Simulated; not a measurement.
# Ti2Cl2Zn2H2Y, r2SCAN: a self-consistent calculation at fixed positions

Program: an electronic-structure code (development build), plane waves with its own PAW datasets. The cell is a stack of two films. It was generated, and needn't be a real material.

## Input

Lengths are in Å, energies in eV and positions fractional. Keys for the starting density, mixing and convergence are left out.

```yaml
crystal:
  lattice:
    - [3.959782, 0.011282, 0.002932]
    - [0.010652, 3.719645, 0.003537]
    - [0.009146, 0.011687, 12.244372]
  atoms:
    - { symbol: Ti, position: [0.06777, 0.838495, 0.444422] }
    - { symbol: Ti, position: [0.518021, 0.308415, 0.262537] }
    - { symbol: Cl, position: [0.966751, 0.290592, 0.575822] }
    - { symbol: Cl, position: [0.51575, 0.813466, 0.142343] }
    - { symbol: Zn, position: [0.976015, 0.275605, 0.300611] }
    - { symbol: Zn, position: [0.526968, 0.773628, 0.38492] }
    - { symbol: H, position: [0.035159, 0.971289, 0.819288] }
    - { symbol: H, position: [0.557676, 0.502545, 0.827181] }
    - { symbol: "Y", position: [0.591384, 0.973993, 0.904392] }
kpoints:
  mp_grid: { grid: [5, 5, 2], shift: [0.0, 0.5, 0.0] }
magnetization:
  spin_polarized: false
scf:
  occupations: { method: fermi_dirac }
  lower_state_search: "off"
hamiltonian:
  pseudopotentials: { kind: paw }
  xc: r2scan
basis:
  ecutwfc: 500
```

## Result

- Free energy: -17715.7826 eV per cell, -1968.4203 eV per atom (its zero depends on the PAW datasets)
- Energy extrapolated to zero smearing: -17715.7005 eV per cell
- Valence electrons: 75
- k-points at the start of the run: 26
- Spin: not polarised

Electrons near each atom are the smooth valence density's integral over a sphere (radii in Å: Ti 1.40, Cl 1.28, Zn 1.40, H 0.66, Y 1.40). The spheres may overlap, only waves up to 11 Å⁻¹ are summed, and the values aren't ionic charges.

| Atom | Electrons |
|---|---|
| Ti 1 | 11.40 |
| Ti 2 | 11.93 |
| Cl 3 | 6.24 |
| Cl 4 | 6.34 |
| Zn 5 | 12.59 |
| Zn 6 | 12.39 |
| H 7 | 0.65 |
| H 8 | 0.69 |
| Y 9 | 8.77 |

Long-wave Fourier components of the smooth valence density, as its integral over the cell times exp(-iG·r), in electrons:

| h k l | d, Å | Re | Im |
|---|---|---|---|
| 0 0 1 | 12.244 | -16.7 | -28.8 |
| 0 0 2 | 6.122 | -5.83 | 24.7 |
| 0 0 3 | 4.081 | 2.75 | 7.60 |
| 1 0 0 | 3.960 | -6.27 | 5.61 |
| 1 0 1 | 3.769 | -13.6 | 9.48 |
| 1 0 -1 | 3.766 | -13.6 | -1.62 |
| 0 1 0 | 3.720 | 8.07 | 0.18 |
| 0 1 1 | 3.561 | -1.09 | 0.77 |
| 0 1 -1 | 3.557 | 6.16 | -6.23 |
| 1 0 2 | 3.327 | 3.74 | -6.75 |
| 1 0 -2 | 3.323 | 8.33 | 1.36 |
| 0 1 2 | 3.182 | 1.18 | 24.3 |
| 0 1 -2 | 3.176 | 15.2 | 10.4 |
| 0 0 4 | 3.061 | -6.77 | -0.94 |

This state isn't known to be the ground state.
